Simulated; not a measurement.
# Gd2Lu2Cu2Te6, r2SCAN: a self-consistent calculation at fixed positions

Program: an electronic-structure code (development build), plane waves with its own PAW datasets. The cell is a known structure type with other elements put in, at an estimated volume. It was generated, and needn't be a real material.

## Input

Lengths are in Å, energies in eV and positions fractional. Keys for the starting density, mixing and convergence are left out.

```yaml
crystal:
  lattice:
    - [4.287214, 0.0, 0.0]
    - [2.143607, -7.133008, 0.0]
    - [0.0, 0.0, -11.100606]
  atoms:
    - { symbol: Gd, position: [0.75518, 0.48964, 0.75] }
    - { symbol: Gd, position: [0.24482, 0.51036, 0.25] }
    - { symbol: Lu, position: [0.0, 0.0, 0.0] }
    - { symbol: Lu, position: [0.0, 0.0, 0.5] }
    - { symbol: Cu, position: [0.47008, 0.05984, 0.75] }
    - { symbol: Cu, position: [0.52992, 0.94016, 0.25] }
    - { symbol: Te, position: [0.08013, 0.83974, 0.75] }
    - { symbol: Te, position: [0.91987, 0.16026, 0.25] }
    - { symbol: Te, position: [0.35886, 0.28228, 0.93912] }
    - { symbol: Te, position: [0.64114, 0.71772, 0.43912] }
    - { symbol: Te, position: [0.64114, 0.71772, 0.06088] }
    - { symbol: Te, position: [0.35886, 0.28228, 0.56088] }
kpoints:
  mp_grid: { grid: [5, 3, 2], shift: [0.5, 0.0, 0.0] }
magnetization:
  spin_polarized: false
scf:
  occupations: { method: fermi_dirac }
  lower_state_search: standard
hamiltonian:
  pseudopotentials: { kind: paw }
  xc: r2scan
basis:
  ecutwfc: 500
```

## Result

- Free energy: -103410.9887 eV per cell, -8617.5824 eV per atom (its zero depends on the PAW datasets)
- Energy extrapolated to zero smearing: -103410.9250 eV per cell
- Valence electrons: 220
- k-points at the start of the run: 16
- Spin: not polarised

Electrons near each atom are the smooth valence density's integral over a sphere (radii in Å: Gd 1.40, Lu 1.40, Cu 1.40, Te 1.40). The spheres may overlap, only waves up to 11 Å⁻¹ are summed, and the values aren't ionic charges.

| Atom | Electrons |
|---|---|
| Gd 1 | 15.80 |
| Gd 2 | 15.80 |
| Lu 3 | 22.77 |
| Lu 4 | 22.77 |
| Cu 5 | 18.49 |
| Cu 6 | 18.49 |
| Te 7 | 14.32 |
| Te 8 | 14.32 |
| Te 9 | 14.26 |
| Te 10 | 14.26 |
| Te 11 | 14.26 |
| Te 12 | 14.26 |

Long-wave Fourier components of the smooth valence density, as its integral over the cell times exp(-iG·r), in electrons:

| h k l | d, Å | Re | Im |
|---|---|---|---|
| 0 1 0 | 7.133 | 51.3 | 0.00 |
| 0 1 1 | 6.001 | 11.8 | 0.00 |
| 0 1 -1 | 6.001 | -11.8 | 0.00 |
| 0 0 2 | 5.550 | -8.92 | 0.00 |
| 0 1 2 | 4.380 | 16.5 | 0.00 |
| 0 1 -2 | 4.380 | 16.5 | 0.00 |
| 1 0 0 | 4.106 | -0.73 | 0.00 |
| 1 1 0 | 4.106 | -0.69 | 0.00 |
| 1 0 1 | 3.851 | 5.10 | 0.00 |
| 1 0 -1 | 3.851 | -5.10 | 0.00 |
| 1 1 1 | 3.851 | -5.10 | 0.00 |
| 1 1 -1 | 3.851 | 5.10 | 0.00 |
| 0 2 0 | 3.567 | 35.0 | 0.00 |
| 0 2 1 | 3.396 | -7.09 | 0.00 |

This state isn't known to be the ground state.
